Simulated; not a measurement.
# SrY2Bi2, a composed functional: a self-consistent calculation at fixed positions

Program: an electronic-structure code (development build), plane waves with its own PAW datasets. The cell is a known structure type with other elements put in, at an estimated volume, with no exact symmetry. It was generated, and needn't be a real material.

## Input

Lengths are in Å, energies in eV and positions fractional. Keys for the starting density, mixing and convergence are left out.

```yaml
crystal:
  lattice:
    - [2.46967892, 4.25590782, -0.01516796]
    - [-2.44684412, 4.24272436, -0.03644408]
    - [0.03534136, -0.04949698, 8.07859126]
  atoms:
    - { symbol: Sr, position: [0.015936, 0.955875, 0.02178] }
    - { symbol: "Y", position: [0.387051, 0.235027, 0.610712] }
    - { symbol: "Y", position: [0.707404, 0.627309, 0.367148] }
    - { symbol: Bi, position: [0.258226, 0.361102, 0.205669] }
    - { symbol: Bi, position: [0.651956, 0.633226, 0.684027] }
kpoints:
  mp_grid: { grid: [4, 4, 3], shift: [0.5, 0.5, 0.0] }
magnetization:
  spin_polarized: false
scf:
  occupations: { method: fermi_dirac }
  lower_state_search: "off"
hamiltonian:
  pseudopotentials: { kind: paw }
  xc:
    exchange: { pbe: { weight: 1.0, kappa: 0.974, mu: 0.1722 } }
    correlation: lda
basis:
  ecutwfc: 420
```

## Result

- Free energy: -36119.9347 eV per cell, -7223.9869 eV per atom (its zero depends on the PAW datasets)
- Energy extrapolated to zero smearing: -36119.8439 eV per cell
- Valence electrons: 62
- k-points at the start of the run: 24
- Spin: not polarised

Electrons near each atom are the smooth valence density's integral over a sphere (radii in Å: Sr 1.40, Y 1.40, Bi 1.40). The spheres may overlap, only waves up to 11 Å⁻¹ are summed, and the values aren't ionic charges.

| Atom | Electrons |
|---|---|
| Sr 1 | 8.07 |
| Y 2 | 9.08 |
| Y 3 | 9.18 |
| Bi 4 | 13.22 |
| Bi 5 | 13.35 |

Long-wave Fourier components of the smooth valence density, as its integral over the cell times exp(-iG·r), in electrons:

| h k l | d, Å | Re | Im |
|---|---|---|---|
| 0 0 1 | 8.078 | -7.13 | -2.85 |
| 1 0 0 | 4.266 | -7.84 | -0.26 |
| 1 1 0 | 4.249 | -12.8 | -3.27 |
| 0 1 0 | 4.245 | -12.3 | -0.49 |
| 0 0 2 | 4.039 | -9.24 | -14.8 |
| 1 1 -1 | 3.780 | 2.12 | 3.44 |
| 0 1 -1 | 3.779 | 15.1 | -4.72 |
| 1 0 1 | 3.774 | 3.39 | -15.1 |
| 1 0 -1 | 3.770 | 22.4 | -0.04 |
| 1 1 1 | 3.742 | 18.7 | 10.6 |
| 0 1 1 | 3.737 | 2.86 | 1.44 |
| 0 1 -2 | 2.946 | 19.8 | -0.20 |
| 1 1 -2 | 2.946 | 4.47 | -1.66 |
| 1 0 2 | 2.935 | -0.76 | 5.66 |

This state isn't known to be the ground state.
